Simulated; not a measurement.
# H2Bi4, r2SCAN: a self-consistent calculation at fixed positions

Program: an electronic-structure code (development build), plane waves with its own PAW datasets. The cell is a known structure type with other elements put in, then strained and with its atoms displaced. It was generated, and needn't be a real material.

## Input

Lengths are in Å, energies in eV and positions fractional. Keys for the starting density, mixing and convergence are left out.

```yaml
crystal:
  lattice:
    - [-3.156533, 3.154883, 2.711157]
    - [3.148088, -3.115852, 2.655658]
    - [3.118172, 3.077491, -2.66553]
  atoms:
    - { symbol: H, position: [0.271354, 0.287356, 0.997489] }
    - { symbol: H, position: [0.739596, 0.71507, 0.011216] }
    - { symbol: Bi, position: [0.648621, 0.183201, 0.802572] }
    - { symbol: Bi, position: [0.126944, 0.34462, 0.5053] }
    - { symbol: Bi, position: [0.437699, 0.889444, 0.214105] }
    - { symbol: Bi, position: [0.836928, 0.637319, 0.462024] }
kpoints:
  mp_grid: { grid: [5, 5, 4], shift: [0.5, 0.0, 0.5] }
magnetization:
  spin_polarized: false
scf:
  occupations: { method: cold, width: 0.119 }
  lower_state_search: "off"
hamiltonian:
  pseudopotentials: { kind: paw }
  xc: r2scan
basis:
  ecutwfc: 500
```

## Result

- Free energy: -49667.9566 eV per cell, -8277.9928 eV per atom (its zero depends on the PAW datasets)
- Energy extrapolated to zero smearing: -49667.9576 eV per cell
- Valence electrons: 62
- k-points at the start of the run: 50
- Spin: not polarised

Electrons near each atom are the smooth valence density's integral over a sphere (radii in Å: H 0.66, Bi 1.40). The spheres may overlap, only waves up to 11 Å⁻¹ are summed, and the values aren't ionic charges.

| Atom | Electrons |
|---|---|
| H 1 | 0.56 |
| H 2 | 0.57 |
| Bi 3 | 13.02 |
| Bi 4 | 13.07 |
| Bi 5 | 13.09 |
| Bi 6 | 13.05 |

Long-wave Fourier components of the smooth valence density, as its integral over the cell times exp(-iG·r), in electrons:

| h k l | d, Å | Re | Im |
|---|---|---|---|
| 1 -1 0 | 4.446 | -13.7 | 1.18 |
| 0 0 1 | 4.392 | -13.6 | -2.55 |
| 1 0 0 | 4.096 | -3.27 | 5.78 |
| 1 0 -1 | 4.082 | -7.38 | -1.85 |
| 0 1 0 | 4.070 | -0.71 | -3.53 |
| 0 1 -1 | 4.037 | -2.45 | 1.68 |
| 1 -1 -1 | 3.133 | -9.03 | -0.02 |
| 1 -1 1 | 3.116 | -5.10 | -1.03 |
| 1 1 -1 | 2.683 | 24.5 | -4.83 |
| 2 -1 -1 | 2.501 | -12.3 | -0.35 |
| 2 -1 0 | 2.500 | 22.5 | -1.63 |
| 1 -2 0 | 2.482 | -16.6 | -0.86 |
| 1 0 1 | 2.478 | -15.6 | 1.85 |
| 0 1 1 | 2.476 | 19.6 | -1.81 |

This state isn't known to be the ground state.
